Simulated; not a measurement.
# MgTl, a composed functional: a self-consistent calculation at fixed positions

Program: an electronic-structure code (development build), plane waves with its own PAW datasets. The cell is strained, with displaced atoms. It was generated, and needn't be a real material.

## Input

Lengths are in Å, energies in eV and positions fractional. Keys for the starting density, mixing and convergence are left out.

```yaml
crystal:
  lattice:
    - [3.560538, 0.003956, 0.004561]
    - [0.003956, 3.556012, -0.004664]
    - [0.004561, -0.004664, 3.589436]
  atoms:
    - { symbol: Mg, position: [0.014155, 0.996431, 0.014279] }
    - { symbol: Tl, position: [0.518135, 0.538964, 0.468332] }
kpoints:
  mp_grid: { grid: [4, 4, 3], shift: [0, 0, 0] }
magnetization:
  spin_polarized: false
scf:
  occupations: { method: fermi_dirac }
hamiltonian:
  pseudopotentials: { kind: paw }
  xc:
    exchange: hjs_pbesol
    correlation: pbesol
    exx: { coeff: 0.154, omega: 0.251 }
basis:
  ecutwfc: 420
```

## Result

The hybrid ran on the mesh above. Its free energy and density were then corrected to a 5×5×5 mesh, by adding the change that a PBEsol run showed between the two meshes.

- Free energy: -13235.7513 eV per cell, -6617.8757 eV per atom (its zero depends on the PAW datasets)
- Valence electrons: 23
- k-points at the start of the run: 26
- Spin: not polarised

Electrons near each atom are the smooth valence density's integral over a sphere (radii in Å: Mg 1.40, Tl 1.40). The spheres may overlap, only waves up to 11 Å⁻¹ are summed, and the values aren't ionic charges.

| Atom | Electrons |
|---|---|
| Mg 1 | 8.85 |
| Tl 2 | 11.41 |

Long-wave Fourier components of the smooth valence density, as its integral over the cell times exp(-iG·r), in electrons:

| h k l | d, Å | Re | Im |
|---|---|---|---|
| 0 0 1 | 3.589 | -0.48 | -2.32 |
| 1 0 0 | 3.561 | -0.58 | 0.26 |
| 0 1 0 | 3.556 | -0.36 | 2.17 |
| 1 0 1 | 2.531 | 11.9 | -0.69 |
| 0 1 -1 | 2.530 | 11.5 | -1.65 |
| 1 0 -1 | 2.525 | 11.8 | -1.69 |
| 0 1 1 | 2.523 | 12.0 | -0.69 |
| 1 1 0 | 2.519 | 11.6 | -2.36 |
| 1 -1 0 | 2.513 | 11.9 | -0.01 |
| 1 -1 1 | 2.062 | 1.98 | -2.47 |
| 1 1 -1 | 2.062 | 2.49 | 2.25 |
| 1 1 1 | 2.062 | 1.86 | -0.28 |
| 1 -1 -1 | 2.055 | 1.90 | 0.14 |
| 0 0 2 | 1.795 | 8.05 | 0.21 |

This state isn't known to be the ground state.
